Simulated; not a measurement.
# K2Tm2S4, PBE: a self-consistent calculation at fixed positions

Program: an electronic-structure code (development build), plane waves with its own PAW datasets. The cell is strained, with displaced atoms. It was generated, and needn't be a real material.

## Input

Lengths are in Å, energies in eV and positions fractional. Keys for the starting density, mixing and convergence are left out.

```yaml
crystal:
  lattice:
    - [5.915606, 3.445921, 0.009229]
    - [-1.982849, 3.46494, -0.001511]
    - [0.015323, -2.304308, 7.168595]
  atoms:
    - { symbol: K, position: [0.013119, 0.09268, 0.023058], spin: 0.0 }
    - { symbol: K, position: [0.534505, 0.412036, 0.981596], spin: 0.0 }
    - { symbol: Tm, position: [0.212158, 0.725492, 0.527805], spin: 2.0 }
    - { symbol: Tm, position: [0.763618, 0.282829, 0.526303], spin: 2.0 }
    - { symbol: S, position: [0.127814, 0.335445, 0.729429], spin: 0.0 }
    - { symbol: S, position: [0.637224, 0.823464, 0.744052], spin: 0.0 }
    - { symbol: S, position: [0.342564, 0.175784, 0.297177], spin: 0.0 }
    - { symbol: S, position: [0.885843, 0.666813, 0.293939], spin: 0.0 }
kpoints:
  mp_grid: { grid: [3, 5, 3], shift: [0.0, 0.5, 0.0] }
magnetization:
  spin_polarized: true
scf:
  occupations: { method: fermi_dirac }
hamiltonian:
  pseudopotentials: { kind: paw }
  xc: pbe
basis:
  ecutwfc: 420
```

## Result

- Free energy: -32519.1217 eV per cell, -4064.8902 eV per atom (its zero depends on the PAW datasets)
- Energy extrapolated to zero smearing: -32518.9248 eV per cell
- Valence electrons: 88
- k-points at the start of the run: 23
- Spin: collinear
- Total spin moment of the cell: about 3.9 μB

Electrons near each atom are the smooth valence density's integral over a sphere (radii in Å: K 1.40, Tm 1.40, S 1.32). The spheres may overlap, only waves up to 11 Å⁻¹ are summed, and the values aren't ionic charges. The spin moments are the program's own, from other spheres that don't overlap.

| Atom | Electrons | Spin moment, μB |
|---|---|---|
| K 1 | 7.95 | 0.00 |
| K 2 | 7.94 | 0.00 |
| Tm 3 | 20.85 | 1.69 |
| Tm 4 | 20.74 | 1.65 |
| S 5 | 5.49 | 0.06 |
| S 6 | 5.41 | 0.06 |
| S 7 | 5.29 | 0.15 |
| S 8 | 5.39 | 0.07 |

Long-wave Fourier components of the smooth valence density, as its integral over the cell times exp(-iG·r), in electrons:

| h k l | d, Å | Re | Im |
|---|---|---|---|
| 0 0 1 | 7.169 | -29.7 | 7.24 |
| 1 0 0 | 6.764 | 8.12 | 0.80 |
| 1 0 -1 | 5.350 | -5.43 | 2.63 |
| 1 0 1 | 4.579 | -7.52 | -0.41 |
| 0 1 -1 | 3.847 | 6.91 | -3.84 |
| 0 1 0 | 3.845 | -6.92 | -6.34 |
| 0 0 2 | 3.585 | 30.8 | -9.15 |
| 1 1 -1 | 3.416 | -21.0 | -8.45 |
| 1 -1 0 | 3.393 | -19.8 | -4.44 |
| 1 0 -2 | 3.392 | 5.03 | 6.21 |
| 2 0 0 | 3.382 | -22.1 | -8.38 |
| 1 1 0 | 3.295 | 28.4 | -0.14 |
| 1 -1 1 | 3.276 | 30.1 | -2.54 |
| 2 0 -1 | 3.259 | 28.1 | 5.58 |

This state isn't known to be the ground state. An open f shell has many self-consistent states, and a run often ends in a higher one.
